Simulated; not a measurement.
# In, r2SCAN: a self-consistent calculation at fixed positions

Program: an electronic-structure code (development build), plane waves with its own PAW datasets. The cell matches entry 1539229 of the Crystallography Open Database, at 1.040 times its volume per atom.

## Input

Lengths are in Å, energies in eV and positions fractional. Keys for the starting density, mixing and convergence are left out.

```yaml
crystal:
  lattice:
    - [-1.64404918, 1.64404918, 2.50381851]
    - [1.64404918, -1.64404918, 2.50381851]
    - [1.64404918, 1.64404918, -2.50381851]
  atoms:
    - { symbol: In, position: [0.0, 0.0, 0.0] }
kpoints:
  mp_grid: { grid: [7, 7, 8], shift: [0.5, 0.5, 0.5] }
magnetization:
  spin_polarized: false
scf:
  occupations: { method: methfessel_paxton, width: 0.0144 }
  lower_state_search: "off"
hamiltonian:
  pseudopotentials: { kind: paw }
  xc: r2scan
basis:
  ecutwfc: 500
```

## Result

- Free energy: -5611.8178 eV per cell, -5611.8178 eV per atom (its zero depends on the PAW datasets)
- Energy extrapolated to zero smearing: -5611.8178 eV per cell
- Valence electrons: 13
- k-points at the start of the run: 112
- Spin: not polarised

Electrons near each atom are the smooth valence density's integral over a sphere (radii in Å: In 1.40). The spheres may overlap, only waves up to 11 Å⁻¹ are summed, and the values aren't ionic charges.

| Atom | Electrons |
|---|---|
| In 1 | 11.35 |

Long-wave Fourier components of the smooth valence density, as its integral over the cell times exp(-iG·r), in electrons:

| h k l | d, Å | Re | Im |
|---|---|---|---|
| 0 1 0 | 2.748 | 6.95 | 0.00 |
| 0 1 -1 | 2.748 | 6.95 | 0.00 |
| 1 0 0 | 2.748 | 6.95 | 0.00 |
| 1 0 -1 | 2.748 | 6.95 | 0.00 |
| 1 1 -1 | 2.504 | 6.31 | 0.00 |
| 0 0 1 | 2.325 | 5.76 | 0.00 |
| 1 -1 0 | 2.325 | 5.77 | 0.00 |
| 0 2 -1 | 1.704 | 3.69 | 0.00 |
| 1 1 0 | 1.704 | 3.69 | 0.00 |
| 1 1 -2 | 1.704 | 3.69 | 0.00 |
| 2 0 -1 | 1.704 | 3.69 | 0.00 |
| 1 -1 1 | 1.644 | 3.46 | 0.00 |
| 1 -1 -1 | 1.644 | 3.46 | 0.00 |
| 1 2 -2 | 1.488 | 2.80 | 0.00 |

This state isn't known to be the ground state.
